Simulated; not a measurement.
# O6H6Ca3, r2SCAN: a self-consistent calculation at fixed positions

Program: an electronic-structure code (development build), plane waves with its own PAW datasets. The cell is a slab in vacuum. It was generated, and needn't be a real material.

## Input

Lengths are in Å, energies in eV and positions fractional. Keys for the starting density, mixing and convergence are left out.

```yaml
crystal:
  lattice:
    - [3.597516, 0.0, 0.0]
    - [-1.823912, -3.061595, 0.0]
    - [0.0, 0.0, 30.51638188]
  atoms:
    - { symbol: O, position: [0.696607, 0.371414, 0.33341593] }
    - { symbol: O, position: [0.758731, 0.423743, 0.49129852] }
    - { symbol: O, position: [0.847769, 0.502561, 0.64694795] }
    - { symbol: O, position: [0.394598, 0.712594, 0.40652693] }
    - { symbol: O, position: [0.484111, 0.797948, 0.56193282] }
    - { symbol: O, position: [0.51298, 0.846244, 0.72146108] }
    - { symbol: H, position: [0.701962, 0.38989, 0.3024468] }
    - { symbol: H, position: [0.779097, 0.436351, 0.45965711] }
    - { symbol: H, position: [0.82783, 0.469532, 0.61545905] }
    - { symbol: H, position: [0.32905, 0.680221, 0.27853892] }
    - { symbol: H, position: [0.412089, 0.730329, 0.43990116] }
    - { symbol: H, position: [0.479225, 0.793475, 0.59429864] }
    - { symbol: Ca, position: [0.015772, 0.018846, 0.37066666] }
    - { symbol: Ca, position: [0.138497, 0.122927, 0.52614725] }
    - { symbol: Ca, position: [0.189811, 0.172915, 0.68255611] }
kpoints:
  mp_grid: { grid: [6, 6, 1], shift: [0.0, 0.0, 0.0] }
magnetization:
  spin_polarized: false
scf:
  occupations: { method: fermi_dirac }
  lower_state_search: "off"
hamiltonian:
  pseudopotentials: { kind: paw }
  xc: r2scan
efield:
  axis: 3
  dipole_correction: true
  amplitude: 0.262
basis:
  ecutwfc: 500
```

## Result

- Free energy: -8979.4307 eV per cell, -598.6287 eV per atom (its zero depends on the PAW datasets)
- Energy extrapolated to zero smearing: -8979.2925 eV per cell
- Valence electrons: 72
- k-points at the start of the run: 20
- Spin: not polarised

Electrons near each atom are the smooth valence density's integral over a sphere (radii in Å: O 0.95, H 0.66, Ca 1.40). The spheres may overlap, only waves up to 11 Å⁻¹ are summed, and the values aren't ionic charges.

| Atom | Electrons |
|---|---|
| O 1 | 5.87 |
| O 2 | 5.90 |
| O 3 | 5.88 |
| O 4 | 5.84 |
| O 5 | 5.87 |
| O 6 | 5.40 |
| H 7 | 1.11 |
| H 8 | 1.06 |
| H 9 | 1.06 |
| H 10 | 0.43 |
| H 11 | 0.93 |
| H 12 | 1.01 |
| Ca 13 | 8.62 |
| Ca 14 | 8.66 |
| Ca 15 | 8.59 |

Long-wave Fourier components of the smooth valence density, as its integral over the cell times exp(-iG·r), in electrons:

| h k l | d, Å | Re | Im |
|---|---|---|---|
| 0 0 1 | 30.516 | -48.8 | 6.23 |
| 0 0 2 | 15.258 | 4.84 | -1.15 |
| 0 0 3 | 10.172 | 16.0 | -7.09 |
| 0 0 4 | 7.629 | -4.72 | 3.08 |
| 0 0 5 | 6.103 | -12.2 | 11.6 |
| 0 0 6 | 5.086 | 13.8 | -20.2 |
| 0 0 7 | 4.359 | -5.69 | 14.7 |
| 0 0 8 | 3.814 | 0.85 | -4.53 |
| 0 0 9 | 3.391 | -0.61 | 0.30 |
| 1 -1 0 | 3.113 | 2.58 | -0.50 |
| 1 -1 1 | 3.097 | -5.32 | 1.23 |
| 1 -1 -1 | 3.097 | 0.76 | 0.55 |
| 1 0 0 | 3.091 | -0.88 | 0.15 |
| 1 0 1 | 3.075 | 3.34 | -1.94 |

This state isn't known to be the ground state.
